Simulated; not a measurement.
# I, PBE: a self-consistent calculation at fixed positions

Program: an electronic-structure code (development build), plane waves with its own PAW datasets. The system is an isolated atom, molecule or cluster in a periodic box.

## Input

Lengths are in Å, energies in eV and positions fractional. Keys for the starting density, mixing and convergence are left out.

```yaml
crystal:
  lattice:
    - [11.589623, 0.0, 0.0]
    - [0.0, 9.806713, 0.0]
    - [0.0, 0.0, 10.731169]
  atoms:
    - { symbol: I, position: [0.73043, 0.694254, 0.950204] }
kpoints:
  mp_grid: { grid: [1, 1, 1], shift: [0.0, 0.0, 0.0] }
magnetization:
  spin_polarized: false
scf:
  occupations: { method: methfessel_paxton, width: 0.019 }
  lower_state_search: "off"
hamiltonian:
  pseudopotentials: { kind: paw }
  xc: pbe
basis:
  ecutwfc: 420
```

## Result

- Free energy: -7511.4093 eV per cell, -7511.4093 eV per atom (its zero depends on the PAW datasets)
- Energy extrapolated to zero smearing: -7511.4072 eV per cell
- Valence electrons: 17
- k-points at the start of the run: 1
- Spin: not polarised

Electrons near each atom are the smooth valence density's integral over a sphere (radii in Å: I 1.40). The spheres may overlap, only waves up to 11 Å⁻¹ are summed, and the values aren't ionic charges.

| Atom | Electrons |
|---|---|
| I 1 | 14.88 |

Long-wave Fourier components of the smooth valence density, as its integral over the cell times exp(-iG·r), in electrons:

| h k l | d, Å | Re | Im |
|---|---|---|---|
| 1 0 0 | 11.590 | -2.00 | 16.2 |
| 0 0 1 | 10.731 | 15.4 | 4.98 |
| 0 1 0 | 9.807 | -5.50 | 15.0 |
| 1 0 1 | 7.874 | -6.55 | 14.1 |
| 1 0 -1 | 7.874 | 2.93 | 15.2 |
| 1 1 0 | 7.486 | -13.7 | -7.01 |
| 1 -1 0 | 7.486 | 15.0 | -3.46 |
| 0 1 1 | 7.239 | -9.40 | 12.0 |
| 0 1 -1 | 7.239 | -0.57 | 15.3 |
| 1 1 1 | 6.140 | -10.4 | -10.4 |
| 1 1 -1 | 6.140 | -14.5 | -2.34 |
| 1 -1 1 | 6.140 | 14.6 | 1.26 |
| 1 -1 -1 | 6.140 | 12.6 | -7.55 |
| 2 0 0 | 5.795 | -14.0 | -3.51 |

This state isn't known to be the ground state.
